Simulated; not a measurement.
# Cd2O, a composed functional: a self-consistent calculation at fixed positions

Program: an electronic-structure code (development build), plane waves with its own PAW datasets. The cell is a known structure type with other elements put in, at an estimated volume. It was generated, and needn't be a real material.

## Input

Lengths are in Å, energies in eV and positions fractional. Keys for the starting density, mixing and convergence are left out.

```yaml
crystal:
  lattice:
    - [0.0, 2.758052, 2.758052]
    - [2.758052, 0.0, 2.758052]
    - [2.758052, 2.758052, 0.0]
  atoms:
    - { symbol: Cd, position: [0.25, 0.25, 0.25] }
    - { symbol: Cd, position: [0.75, 0.75, 0.75] }
    - { symbol: O, position: [0.5, 0.5, 0.5] }
kpoints:
  mp_grid: { grid: [3, 3, 3], shift: [0, 0, 0] }
magnetization:
  spin_polarized: false
scf:
  occupations: { method: cold, width: 0.0164 }
hamiltonian:
  pseudopotentials: { kind: paw }
  xc: { exchange: pbe, correlation: pbe, exx: { coeff: 0.392 } }
basis:
  ecutwfc: 420
```

## Result

The hybrid ran on the mesh above. Its free energy and density were then corrected to a 6×6×6 mesh, by adding the change that a PBE run showed between the two meshes.

- Free energy: -17082.6067 eV per cell, -5694.2022 eV per atom (its zero depends on the PAW datasets)
- Valence electrons: 46
- k-points at the start of the run: 4
- Spin: not polarised

Electrons near each atom are the smooth valence density's integral over a sphere (radii in Å: Cd 1.40, O 0.95). The spheres may overlap, only waves up to 11 Å⁻¹ are summed, and the values aren't ionic charges.

| Atom | Electrons |
|---|---|
| Cd 1 | 18.94 |
| Cd 2 | 18.94 |
| O 3 | 5.62 |

Long-wave Fourier components of the smooth valence density, as its integral over the cell times exp(-iG·r), in electrons:

| h k l | d, Å | Re | Im |
|---|---|---|---|
| 0 1 0 | 3.185 | -4.61 | 0.00 |
| 1 0 0 | 3.185 | -4.61 | 0.00 |
| 0 0 1 | 3.185 | -4.61 | 0.00 |
| 1 1 1 | 3.185 | -4.61 | 0.00 |
| 0 1 1 | 2.758 | -21.1 | 0.00 |
| 1 0 1 | 2.758 | -21.1 | 0.00 |
| 1 1 0 | 2.758 | -21.1 | 0.00 |
| 1 -1 0 | 1.950 | 20.9 | 0.00 |
| 0 1 -1 | 1.950 | 20.9 | 0.00 |
| 1 0 -1 | 1.950 | 20.9 | 0.00 |
| 1 1 2 | 1.950 | 20.9 | 0.00 |
| 1 2 1 | 1.950 | 20.9 | 0.00 |
| 2 1 1 | 1.950 | 20.9 | 0.00 |
| 1 -1 1 | 1.663 | -2.20 | 0.00 |

This state isn't known to be the ground state.
